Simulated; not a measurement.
# Ga6Au4, a composed functional: a self-consistent calculation at fixed positions

Program: an electronic-structure code (development build), plane waves with its own PAW datasets. The cell is a known structure type with other elements put in, at an estimated volume. It was generated, and needn't be a real material.

## Input

Lengths are in Å, energies in eV and positions fractional. Keys for the starting density, mixing and convergence are left out.

```yaml
crystal:
  lattice:
    - [3.500062, 0.0, 0.0]
    - [-1.750031, 3.031143, 0.0]
    - [0.0, -2.020759, 14.832055]
  atoms:
    - { symbol: Ga, position: [0.145, 0.29, 0.435] }
    - { symbol: Ga, position: [0.855, 0.71, 0.565] }
    - { symbol: Au, position: [0.347, 0.694, 0.041] }
    - { symbol: Au, position: [0.653, 0.306, 0.959] }
    - { symbol: Ga, position: [0.042, 0.084, 0.126] }
    - { symbol: Ga, position: [0.958, 0.916, 0.874] }
    - { symbol: Au, position: [0.45, 0.9, 0.35] }
    - { symbol: Au, position: [0.55, 0.1, 0.65] }
    - { symbol: Ga, position: [0.241, 0.482, 0.723] }
    - { symbol: Ga, position: [0.759, 0.518, 0.277] }
kpoints:
  mp_grid: { grid: [6, 6, 2], shift: [0.0, 0.5, 0.0] }
magnetization:
  spin_polarized: false
scf:
  occupations: { method: fermi_dirac }
  lower_state_search: "off"
hamiltonian:
  pseudopotentials: { kind: paw }
  xc: { exchange: r2scan, correlation: pbe }
basis:
  ecutwfc: 500
```

## Result

- Free energy: -75377.0983 eV per cell, -7537.7098 eV per atom (its zero depends on the PAW datasets)
- Energy extrapolated to zero smearing: -75377.0408 eV per cell
- Valence electrons: 154
- k-points at the start of the run: 24
- Spin: not polarised

Electrons near each atom are the smooth valence density's integral over a sphere (radii in Å: Ga 1.40, Au 1.40). The spheres may overlap, only waves up to 11 Å⁻¹ are summed, and the values aren't ionic charges.

| Atom | Electrons |
|---|---|
| Ga 1 | 12.45 |
| Ga 2 | 12.45 |
| Au 3 | 18.81 |
| Au 4 | 18.81 |
| Ga 5 | 12.38 |
| Ga 6 | 12.38 |
| Au 7 | 18.62 |
| Au 8 | 18.62 |
| Ga 9 | 12.67 |
| Ga 10 | 12.67 |

Long-wave Fourier components of the smooth valence density, as its integral over the cell times exp(-iG·r), in electrons:

| h k l | d, Å | Re | Im |
|---|---|---|---|
| 0 0 1 | 14.832 | 4.30 | 0.00 |
| 0 0 2 | 7.416 | 13.0 | 0.00 |
| 0 0 3 | 4.944 | 39.5 | 0.00 |
| 0 0 4 | 3.708 | -13.8 | 0.00 |
| 0 1 -1 | 3.024 | -6.20 | 0.00 |
| 1 0 0 | 3.024 | -6.21 | 0.00 |
| 1 -1 0 | 3.024 | -6.21 | 0.00 |
| 0 1 0 | 3.003 | 4.06 | 0.00 |
| 1 0 -1 | 3.003 | 4.05 | 0.00 |
| 1 -1 1 | 3.003 | 4.05 | 0.00 |
| 0 0 5 | 2.966 | -11.4 | 0.00 |
| 0 1 -2 | 2.925 | 0.11 | 0.00 |
| 1 0 1 | 2.925 | 0.10 | 0.00 |
| 1 -1 -1 | 2.925 | 0.10 | 0.00 |

This state isn't known to be the ground state.
